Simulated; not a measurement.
# Ba4As5AlO4, revPBE: a self-consistent calculation at fixed positions

Program: an electronic-structure code (development build), plane waves with its own PAW datasets. The cell is a stack of two films. It was generated, and needn't be a real material.

## Input

Lengths are in Å, energies in eV and positions fractional. Keys for the starting density, mixing and convergence are left out.

```yaml
crystal:
  lattice:
    - [6.533873, -0.060711, -0.031105]
    - [0.04386, -4.859121, 0.048186]
    - [-0.058477, -0.12539, 12.632493]
  atoms:
    - { symbol: Ba, position: [0.10243, 0.43221, 0.093891] }
    - { symbol: Ba, position: [0.622147, 0.88607, 0.277667] }
    - { symbol: Ba, position: [0.127594, 0.407809, 0.476336] }
    - { symbol: Ba, position: [0.596186, 0.908891, 0.664824] }
    - { symbol: As, position: [0.342135, 0.90953, 0.094913] }
    - { symbol: As, position: [0.858967, 0.431029, 0.272024] }
    - { symbol: As, position: [0.372114, 0.911868, 0.479639] }
    - { symbol: As, position: [0.881912, 0.443376, 0.648865] }
    - { symbol: Al, position: [0.781847, 0.7852, 0.913721] }
    - { symbol: As, position: [0.520057, 0.223086, 0.918671] }
    - { symbol: O, position: [0.100733, 0.456836, 0.823698] }
    - { symbol: O, position: [0.857805, 0.999424, 0.83678] }
    - { symbol: O, position: [0.599996, 0.478554, 0.815032] }
    - { symbol: O, position: [0.340328, 0.947905, 0.805207] }
kpoints:
  mp_grid: { grid: [3, 4, 2], shift: [0.0, 0.0, 0.0] }
magnetization:
  spin_polarized: false
scf:
  occupations: { method: fermi_dirac }
  lower_state_search: "off"
hamiltonian:
  pseudopotentials: { kind: paw }
  xc: revpbe
basis:
  ecutwfc: 420
```

## Result

- Free energy: -50931.9193 eV per cell, -3637.9942 eV per atom (its zero depends on the PAW datasets)
- Energy extrapolated to zero smearing: -50931.6372 eV per cell
- Valence electrons: 142
- k-points at the start of the run: 14
- Spin: not polarised

Electrons near each atom are the smooth valence density's integral over a sphere (radii in Å: Ba 1.40, As 1.40, Al 1.40, O 0.95). The spheres may overlap, only waves up to 11 Å⁻¹ are summed, and the values aren't ionic charges.

| Atom | Electrons |
|---|---|
| Ba 1 | 7.50 |
| Ba 2 | 7.52 |
| Ba 3 | 7.52 |
| Ba 4 | 7.51 |
| As 5 | 14.00 |
| As 6 | 14.18 |
| As 7 | 14.14 |
| As 8 | 13.78 |
| Al 9 | 3.47 |
| As 10 | 13.87 |
| O 11 | 5.20 |
| O 12 | 5.71 |
| O 13 | 5.55 |
| O 14 | 5.34 |

Long-wave Fourier components of the smooth valence density, as its integral over the cell times exp(-iG·r), in electrons:

| h k l | d, Å | Re | Im |
|---|---|---|---|
| 0 0 1 | 12.630 | 4.21 | 9.47 |
| 1 0 0 | 6.533 | -11.0 | 1.22 |
| 0 0 2 | 6.315 | -6.19 | 3.51 |
| 1 0 -1 | 5.826 | -2.89 | 0.72 |
| 1 0 1 | 5.780 | -17.2 | -9.58 |
| 0 1 0 | 4.858 | -0.07 | -5.79 |
| 0 1 1 | 4.565 | 13.4 | -8.90 |
| 1 0 -2 | 4.563 | -8.78 | -21.5 |
| 1 0 2 | 4.519 | -19.9 | -43.8 |
| 0 1 -1 | 4.504 | -1.62 | -8.04 |
| 0 0 3 | 4.210 | -15.1 | 3.78 |
| 1 1 0 | 3.933 | -30.7 | -32.2 |
| 0 1 2 | 3.888 | 27.8 | 4.26 |
| 1 -1 0 | 3.864 | -51.5 | -7.84 |

This state isn't known to be the ground state.
